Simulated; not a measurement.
# V6Pt2, r2SCAN: a self-consistent calculation at fixed positions

Program: an electronic-structure code (development build), plane waves with its own PAW datasets. The cell is a known structure type with other elements put in, at an estimated volume. It was generated, and needn't be a real material.

## Input

Lengths are in Å, energies in eV and positions fractional. Keys for the starting density, mixing and convergence are left out.

```yaml
crystal:
  lattice:
    - [4.845208, 0.0, 0.0]
    - [0.0, 4.845208, 0.0]
    - [0.0, 0.0, 4.845208]
  atoms:
    - { symbol: V, position: [0.25, 0.0, 0.5] }
    - { symbol: V, position: [0.5, 0.75, 0.0] }
    - { symbol: V, position: [0.75, 0.0, 0.5] }
    - { symbol: V, position: [0.5, 0.25, 0.0] }
    - { symbol: V, position: [0.0, 0.5, 0.75] }
    - { symbol: V, position: [0.0, 0.5, 0.25] }
    - { symbol: Pt, position: [0.0, 0.0, 0.0] }
    - { symbol: Pt, position: [0.5, 0.5, 0.5] }
kpoints:
  mp_grid: { grid: [4, 4, 4], shift: [0.5, 0.5, 0.5] }
magnetization:
  spin_polarized: false
scf:
  occupations: { method: fermi_dirac }
  lower_state_search: "off"
hamiltonian:
  pseudopotentials: { kind: paw }
  xc: r2scan
basis:
  ecutwfc: 500
```

## Result

- Free energy: -42579.9077 eV per cell, -5322.4885 eV per atom (its zero depends on the PAW datasets)
- Energy extrapolated to zero smearing: -42579.7567 eV per cell
- Valence electrons: 114
- k-points at the start of the run: 4
- Spin: not polarised

Electrons near each atom are the smooth valence density's integral over a sphere (radii in Å: V 1.40, Pt 1.40). The spheres may overlap, only waves up to 11 Å⁻¹ are summed, and the values aren't ionic charges.

| Atom | Electrons |
|---|---|
| V 1 | 12.39 |
| V 2 | 12.39 |
| V 3 | 12.39 |
| V 4 | 12.39 |
| V 5 | 12.39 |
| V 6 | 12.39 |
| Pt 7 | 17.29 |
| Pt 8 | 17.29 |

Long-wave Fourier components of the smooth valence density, as its integral over the cell times exp(-iG·r), in electrons:

| h k l | d, Å | Re | Im |
|---|---|---|---|
| 0 1 1 | 3.426 | 5.96 | 0.00 |
| 0 1 -1 | 3.426 | 5.96 | 0.00 |
| 1 0 1 | 3.426 | 5.96 | 0.00 |
| 1 0 -1 | 3.426 | 5.96 | 0.00 |
| 1 1 0 | 3.426 | 5.96 | 0.00 |
| 1 -1 0 | 3.426 | 5.96 | 0.00 |
| 0 0 2 | 2.423 | 31.2 | 0.00 |
| 0 2 0 | 2.423 | 31.2 | 0.00 |
| 2 0 0 | 2.423 | 31.2 | 0.00 |
| 0 1 2 | 2.167 | 24.6 | 0.00 |
| 0 1 -2 | 2.167 | 24.6 | 0.00 |
| 0 2 1 | 2.167 | -24.6 | 0.00 |
| 0 2 -1 | 2.167 | -24.6 | 0.00 |
| 1 0 2 | 2.167 | -24.6 | 0.00 |

This state isn't known to be the ground state.
